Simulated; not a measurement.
# NOsS3, r2SCAN +U: a self-consistent calculation at fixed positions

Program: an electronic-structure code (development build), plane waves with its own PAW datasets. The cell is a known structure type with other elements put in, then strained and with its atoms displaced. It was generated, and needn't be a real material.

## Input

Lengths are in Å, energies in eV and positions fractional. Keys for the starting density, mixing and convergence are left out.

```yaml
crystal:
  lattice:
    - [4.439763, 0.006493, 0.007973]
    - [0.006493, 4.441775, -0.00512]
    - [0.007973, -0.00512, 4.446934]
  atoms:
    - { symbol: "N", position: [0.993975, 0.033457, 0.981407] }
    - { symbol: Os, position: [0.500194, 0.500224, 0.528651] }
    - { symbol: S, position: [0.0061, 0.48179, 0.500276] }
    - { symbol: S, position: [0.485365, 0.990808, 0.487219] }
    - { symbol: S, position: [0.516898, 0.517059, 0.998514] }
kpoints:
  mp_grid: { grid: [4, 4, 4], shift: [0.5, 0.0, 0.0] }
magnetization:
  spin_polarized: false
scf:
  occupations: { method: methfessel_paxton, width: 0.165 }
  lower_state_search: "off"
hamiltonian:
  pseudopotentials: { kind: paw }
  xc: r2scan
  hubbard: { projectors: atomic, sites: [{ species: Os, l: d, u_eff: 2.34 }] }
basis:
  ecutwfc: 500
```

## Result

- Free energy: -14488.9480 eV per cell, -2897.7896 eV per atom (its zero depends on the PAW datasets)
- Energy extrapolated to zero smearing: -14488.9475 eV per cell
- Valence electrons: 39
- k-points at the start of the run: 32
- Spin: not polarised

Electrons near each atom are the smooth valence density's integral over a sphere (radii in Å: N 1.02, Os 1.40, S 1.32). The spheres may overlap, only waves up to 11 Å⁻¹ are summed, and the values aren't ionic charges.

| Atom | Electrons |
|---|---|
| N 1 | 4.10 |
| Os 2 | 15.70 |
| S 3 | 5.46 |
| S 4 | 5.49 |
| S 5 | 5.54 |

Eigenvalues of the Hubbard occupation matrices (for one spin):

- Os 2 5d: 0.76 0.77 0.85 0.85 0.86

Long-wave Fourier components of the smooth valence density, as its integral over the cell times exp(-iG·r), in electrons:

| h k l | d, Å | Re | Im |
|---|---|---|---|
| 0 0 1 | 4.447 | -11.7 | 2.37 |
| 0 1 0 | 4.442 | -11.9 | -0.64 |
| 1 0 0 | 4.440 | -11.9 | 0.07 |
| 1 0 1 | 3.148 | 9.87 | -0.39 |
| 0 1 -1 | 3.146 | 9.72 | 1.35 |
| 1 1 0 | 3.145 | 10.0 | -1.81 |
| 0 1 1 | 3.139 | 9.87 | -1.90 |
| 1 0 -1 | 3.136 | 9.93 | 1.93 |
| 1 -1 0 | 3.135 | 9.99 | 1.17 |
| 1 1 1 | 2.569 | 0.68 | 1.50 |
| 1 -1 1 | 2.568 | 0.56 | 2.31 |
| 1 1 -1 | 2.567 | 0.59 | -2.31 |
| 1 -1 -1 | 2.558 | 0.71 | -1.48 |
| 0 0 2 | 2.224 | 11.5 | -1.45 |

This state isn't known to be the ground state.
